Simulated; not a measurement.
# Ba2Pd2Na2Ni6, r2SCAN: a self-consistent calculation at fixed positions

Program: an electronic-structure code (development build), plane waves with its own PAW datasets. The cell is disordered. It was generated, and needn't be a real material.

## Input

Lengths are in Å, energies in eV and positions fractional. Keys for the starting density, mixing and convergence are left out.

```yaml
crystal:
  lattice:
    - [7.932066, -0.406131, 0.040001]
    - [-1.479892, 5.206482, 0.428621]
    - [1.178205, -0.680233, 5.707214]
  atoms:
    - { symbol: Ba, position: [0.580373, 0.254682, 0.489541] }
    - { symbol: Ba, position: [0.358276, 0.239395, 0.054583] }
    - { symbol: Pd, position: [0.834092, 0.698856, 0.196741] }
    - { symbol: Pd, position: [0.910641, 0.184733, 0.139356] }
    - { symbol: Na, position: [0.164317, 0.655281, 0.137043] }
    - { symbol: Na, position: [0.604545, 0.857941, 0.011882] }
    - { symbol: Ni, position: [0.654595, 0.798592, 0.562035] }
    - { symbol: Ni, position: [0.747845, 0.352126, 0.905221] }
    - { symbol: Ni, position: [0.198223, 0.892511, 0.694675] }
    - { symbol: Ni, position: [0.084882, 0.283469, 0.567972] }
    - { symbol: Ni, position: [0.938299, 0.597726, 0.540244] }
    - { symbol: Ni, position: [0.342386, 0.57228, 0.704316] }
kpoints:
  mp_grid: { grid: [3, 4, 3], shift: [0.5, 0.5, 0.0] }
magnetization:
  spin_polarized: false
scf:
  occupations: { method: fermi_dirac, width: 0.0374 }
  lower_state_search: "off"
hamiltonian:
  pseudopotentials: { kind: paw }
  xc: r2scan
basis:
  ecutwfc: 500
```

## Result

- Free energy: -63941.6948 eV per cell, -5328.4746 eV per atom (its zero depends on the PAW datasets)
- Energy extrapolated to zero smearing: -63941.6653 eV per cell
- Valence electrons: 182
- k-points at the start of the run: 18
- Spin: not polarised

Electrons near each atom are the smooth valence density's integral over a sphere (radii in Å: Ba 1.40, Pd 1.40, Na 1.40, Ni 1.38). The spheres may overlap, only waves up to 11 Å⁻¹ are summed, and the values aren't ionic charges.

| Atom | Electrons |
|---|---|
| Ba 1 | 7.56 |
| Ba 2 | 7.49 |
| Pd 3 | 17.43 |
| Pd 4 | 17.27 |
| Na 5 | 8.54 |
| Na 6 | 8.55 |
| Ni 7 | 17.51 |
| Ni 8 | 17.58 |
| Ni 9 | 17.36 |
| Ni 10 | 17.25 |
| Ni 11 | 17.47 |
| Ni 12 | 17.56 |

Long-wave Fourier components of the smooth valence density, as its integral over the cell times exp(-iG·r), in electrons:

| h k l | d, Å | Re | Im |
|---|---|---|---|
| 1 0 0 | 7.380 | 24.8 | 17.4 |
| 0 0 1 | 5.733 | -14.9 | 21.4 |
| 0 1 0 | 5.141 | -21.4 | 13.1 |
| 1 0 1 | 5.024 | 18.8 | -2.16 |
| 1 -1 0 | 5.010 | -8.30 | 7.22 |
| 1 0 -1 | 4.154 | -35.3 | 29.0 |
| 1 -1 1 | 4.098 | -14.4 | -13.7 |
| 0 1 -1 | 3.872 | 11.9 | -10.3 |
| 0 1 1 | 3.785 | 2.94 | -24.2 |
| 1 1 0 | 3.713 | -8.87 | -14.3 |
| 2 0 0 | 3.690 | -21.2 | -1.30 |
| 2 -1 0 | 3.568 | -4.54 | -9.63 |
| 1 -1 -1 | 3.514 | -8.64 | 3.62 |
| 2 0 1 | 3.419 | -1.02 | 4.10 |

This state isn't known to be the ground state.
